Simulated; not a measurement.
# Rh6CaAs4, r2SCAN: a self-consistent calculation at fixed positions

Program: an electronic-structure code (development build), plane waves with its own PAW datasets. The cell is strained, with displaced atoms. It was generated, and needn't be a real material.

## Input

Lengths are in Å, energies in eV and positions fractional. Keys for the starting density, mixing and convergence are left out.

```yaml
crystal:
  lattice:
    - [7.214933, -0.00591, -0.012611]
    - [-3.612584, 6.270693, -0.026013]
    - [-0.006576, -0.01946, 3.744765]
  atoms:
    - { symbol: Rh, position: [0.52774, 0.477574, 0.055724] }
    - { symbol: Rh, position: [0.950575, 0.477262, 0.990644] }
    - { symbol: Rh, position: [0.541452, 0.088646, 0.017318] }
    - { symbol: Ca, position: [0.007016, 0.999574, 0.032174] }
    - { symbol: As, position: [0.792901, 0.166471, 0.484269] }
    - { symbol: As, position: [0.388395, 0.190363, 0.46891] }
    - { symbol: As, position: [0.797515, 0.610994, 0.504637] }
    - { symbol: As, position: [0.317066, 0.667403, 0.014716] }
    - { symbol: Rh, position: [0.200826, 0.812094, 0.497334] }
    - { symbol: Rh, position: [0.583481, 0.790236, 0.492539] }
    - { symbol: Rh, position: [0.200301, 0.400183, 0.549457] }
kpoints:
  mp_grid: { grid: [3, 3, 5], shift: [0.5, 0.5, 0.5] }
magnetization:
  spin_polarized: false
scf:
  occupations: { method: fermi_dirac }
  lower_state_search: "off"
hamiltonian:
  pseudopotentials: { kind: paw }
  xc: r2scan
basis:
  ecutwfc: 500
```

## Result

- Free energy: -59778.2957 eV per cell, -5434.3905 eV per atom (its zero depends on the PAW datasets)
- Energy extrapolated to zero smearing: -59778.2155 eV per cell
- Valence electrons: 172
- k-points at the start of the run: 23
- Spin: not polarised

Electrons near each atom are the smooth valence density's integral over a sphere (radii in Å: Rh 1.40, Ca 1.40, As 1.40). The spheres may overlap, only waves up to 11 Å⁻¹ are summed, and the values aren't ionic charges.

| Atom | Electrons |
|---|---|
| Rh 1 | 16.55 |
| Rh 2 | 16.49 |
| Rh 3 | 16.57 |
| Ca 4 | 8.54 |
| As 5 | 14.49 |
| As 6 | 14.64 |
| As 7 | 14.45 |
| As 8 | 14.86 |
| Rh 9 | 16.57 |
| Rh 10 | 16.59 |
| Rh 11 | 16.51 |

Long-wave Fourier components of the smooth valence density, as its integral over the cell times exp(-iG·r), in electrons:

| h k l | d, Å | Re | Im |
|---|---|---|---|
| 0 1 0 | 6.268 | -16.7 | 3.67 |
| 1 -1 0 | 6.258 | -17.2 | 2.54 |
| 1 0 0 | 6.249 | -18.8 | -5.61 |
| 0 0 1 | 3.745 | -16.4 | -7.31 |
| 1 -2 0 | 3.618 | -7.47 | -2.62 |
| 1 1 0 | 3.613 | -4.35 | 3.55 |
| 2 -1 0 | 3.607 | -7.28 | 1.69 |
| 0 1 -1 | 3.229 | -10.6 | -0.20 |
| 1 0 -1 | 3.224 | -6.77 | -7.34 |
| 1 -1 1 | 3.216 | -14.6 | -4.84 |
| 1 -1 -1 | 3.210 | -5.46 | 0.26 |
| 1 0 1 | 3.200 | -1.45 | 8.14 |
| 0 1 1 | 3.200 | -11.5 | -6.34 |
| 0 2 0 | 3.134 | 1.72 | -14.9 |

This state isn't known to be the ground state.
